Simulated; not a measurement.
# TiAl3O12La4, PBE +U: a self-consistent calculation at fixed positions

Program: an electronic-structure code (development build), plane waves with its own PAW datasets. The cell is a crystal's, with a point defect. It was generated, and needn't be a real material.

## Input

Lengths are in Å, energies in eV and positions fractional. Keys for the starting density, mixing and convergence are left out.

```yaml
crystal:
  lattice:
    - [3.7962488, 3.7962488, 0.0]
    - [-3.7962488, 3.7962488, 0.0]
    - [0.0, 0.0, 7.5924976]
  atoms:
    - { symbol: Ti, position: [0.0, 0.0, 0.0], spin: 2.0 }
    - { symbol: Al, position: [0.0, 0.0, 0.5] }
    - { symbol: Al, position: [0.5, 0.5, 0.0] }
    - { symbol: Al, position: [0.5, 0.5, 0.5] }
    - { symbol: O, position: [0.247563998, 0.752436002, 0.0] }
    - { symbol: O, position: [0.25, 0.75, 0.5] }
    - { symbol: O, position: [0.752436002, 0.247563998, 0.0] }
    - { symbol: O, position: [0.75, 0.25, 0.5] }
    - { symbol: O, position: [0.247563998, 0.247563998, 0.0] }
    - { symbol: O, position: [0.25, 0.25, 0.5] }
    - { symbol: O, position: [0.752436002, 0.752436002, 0.0] }
    - { symbol: O, position: [0.75, 0.75, 0.5] }
    - { symbol: O, position: [0.0, 0.0, 0.247563998] }
    - { symbol: O, position: [0.0, 0.0, 0.752436002] }
    - { symbol: O, position: [0.5, 0.5, 0.25] }
    - { symbol: O, position: [0.5, 0.5, 0.75] }
    - { symbol: La, position: [0.5, 0.0, 0.25] }
    - { symbol: La, position: [0.5, 0.0, 0.75] }
    - { symbol: La, position: [0.0, 0.5, 0.25] }
    - { symbol: La, position: [0.0, 0.5, 0.75] }
kpoints:
  mp_grid: { grid: [4, 4, 3], shift: [0.0, 0.0, 0.5] }
magnetization:
  spin_polarized: true
scf:
  occupations: { method: gaussian, width: 0.0791 }
hamiltonian:
  pseudopotentials: { kind: paw }
  xc: pbe
  hubbard:
    projectors: all-electron-ortho-atomic
    sites: [{ species: Ti, l: d, u_eff: 5.11 }]
basis:
  ecutwfc: 420
total_charge: -1
```

## Result

- Free energy: -35935.7350 eV per cell, -1796.7868 eV per atom (its zero depends on the PAW datasets)
- Energy extrapolated to zero smearing: -35935.7305 eV per cell
- Valence electrons: 138
- k-points at the start of the run: 26 (the crystal's symmetry wasn't imposed)
- Spin: collinear
- Total spin moment of the cell: about 1.0 μB

Electrons near each atom are the smooth valence density's integral over a sphere (radii in Å: Ti 1.40, Al 1.40, O 0.95, La 1.40). The spheres may overlap, only waves up to 11 Å⁻¹ are summed, and the values aren't ionic charges. The spin moments are the program's own, from other spheres that don't overlap.

| Atom | Electrons | Spin moment, μB |
|---|---|---|
| Ti 1 | 13.04 | 0.61 |
| Al 2 | 3.98 | 0.00 |
| Al 3 | 3.93 | 0.00 |
| Al 4 | 4.04 | 0.00 |
| O 5 | 5.84 | 0.00 |
| O 6 | 5.81 | 0.00 |
| O 7 | 5.84 | 0.00 |
| O 8 | 5.81 | 0.00 |
| O 9 | 5.84 | 0.01 |
| O 10 | 5.81 | 0.00 |
| O 11 | 5.84 | 0.01 |
| O 12 | 5.81 | 0.00 |
| O 13 | 5.84 | 0.00 |
| O 14 | 5.84 | 0.00 |
| O 15 | 5.81 | 0.00 |
| O 16 | 5.81 | 0.00 |
| La 17 | 8.27 | 0.01 |
| La 18 | 8.27 | 0.01 |
| La 19 | 8.27 | 0.01 |
| La 20 | 8.27 | 0.01 |

Eigenvalues of the Hubbard occupation matrices (spin up; spin down):

- Ti 1 3d: 0.12 0.12 0.24 0.25 0.93; 0.10 0.11 0.11 0.23 0.24

Long-wave Fourier components of the smooth valence density, as its integral over the cell times exp(-iG·r), in electrons:

| h k l | d, Å | Re | Im |
|---|---|---|---|
| 0 0 1 | 7.593 | 8.77 | 0.00 |
| 0 1 0 | 5.369 | 8.55 | 0.00 |
| 1 0 0 | 5.369 | 8.55 | 0.00 |
| 0 1 1 | 4.383 | 8.34 | 0.00 |
| 0 1 -1 | 4.383 | 8.32 | 0.00 |
| 1 0 1 | 4.383 | 8.32 | 0.00 |
| 1 0 -1 | 4.383 | 8.34 | 0.00 |
| 0 0 2 | 3.796 | 9.28 | 0.00 |
| 1 1 0 | 3.796 | 9.22 | 0.00 |
| 1 -1 0 | 3.796 | 9.32 | 0.00 |
| 1 1 1 | 3.396 | 7.35 | 0.00 |
| 1 1 -1 | 3.396 | 7.35 | 0.00 |
| 1 -1 1 | 3.396 | 7.36 | 0.00 |
| 1 -1 -1 | 3.396 | 7.45 | 0.00 |

This state isn't known to be the ground state.
